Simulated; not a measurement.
# TiSe2Li, revPBE0: a self-consistent calculation at fixed positions

Program: an electronic-structure code (development build), plane waves with its own PAW datasets. The cell is a known structure type with other elements put in, then strained and with its atoms displaced. It was generated, and needn't be a real material.

## Input

Lengths are in Å, energies in eV and positions fractional. Keys for the starting density, mixing and convergence are left out.

```yaml
crystal:
  lattice:
    - [1.884337, 3.163494, -0.068847]
    - [-1.772472, 3.098909, -0.122999]
    - [0.096874, -0.198145, 6.460258]
  atoms:
    - { symbol: Ti, position: [0.979122, 0.055539, 0.978754], spin: 1.0 }
    - { symbol: Se, position: [0.387182, 0.350112, 0.224472] }
    - { symbol: Se, position: [0.61035, 0.698526, 0.740629] }
    - { symbol: Li, position: [0.017819, 0.998296, 0.517026] }
kpoints:
  mp_grid: { grid: [6, 6, 3], shift: [0, 0, 0] }
magnetization:
  spin_polarized: true
scf:
  occupations: { method: gaussian, width: 0.0784 }
hamiltonian:
  pseudopotentials: { kind: paw }
  xc: revpbe0
basis:
  ecutwfc: 420
```

## Result

- Free energy: -13659.4172 eV per cell, -3414.8543 eV per atom (its zero depends on the PAW datasets)
- Energy extrapolated to zero smearing: -13659.4172 eV per cell
- Valence electrons: 47
- k-points at the start of the run: 56
- Spin: collinear
- Total spin moment of the cell: about 1.0 μB

Electrons near each atom are the smooth valence density's integral over a sphere (radii in Å: Ti 1.40, Se 1.40, Li 1.40). The spheres may overlap, only waves up to 11 Å⁻¹ are summed, and the values aren't ionic charges. The spin moments are the program's own, from other spheres that don't overlap.

| Atom | Electrons | Spin moment, μB |
|---|---|---|
| Ti 1 | 10.82 | 0.81 |
| Se 2 | 15.19 | -0.02 |
| Se 3 | 15.28 | -0.01 |
| Li 4 | 2.82 | 0.00 |

Long-wave Fourier components of the smooth valence density, as the integral over the cell of the density times exp(-iG·r), in electrons:

| h k l | d, Å | Re | Im |
|---|---|---|---|
| 0 0 1 | 6.449 | 9.29 | 1.81 |
| 0 0 2 | 3.224 | -13.1 | -3.41 |
| 1 0 0 | 3.206 | -8.01 | 0.67 |
| 1 1 0 | 3.125 | 4.24 | -1.10 |
| 0 1 0 | 3.105 | -1.26 | -0.96 |
| 1 1 -1 | 2.884 | -15.5 | 2.85 |
| 1 0 -1 | 2.876 | 18.0 | -1.31 |
| 1 0 1 | 2.866 | -9.41 | 0.54 |
| 0 1 -1 | 2.863 | 22.1 | -8.23 |
| 1 1 1 | 2.746 | 24.7 | -0.87 |
| 0 1 1 | 2.737 | -13.8 | -0.47 |
| 1 1 -2 | 2.317 | 8.63 | -3.20 |
| 0 1 -2 | 2.304 | 15.2 | -6.42 |
| 1 0 -2 | 2.278 | 21.3 | -3.67 |

This state isn't known to be the ground state.
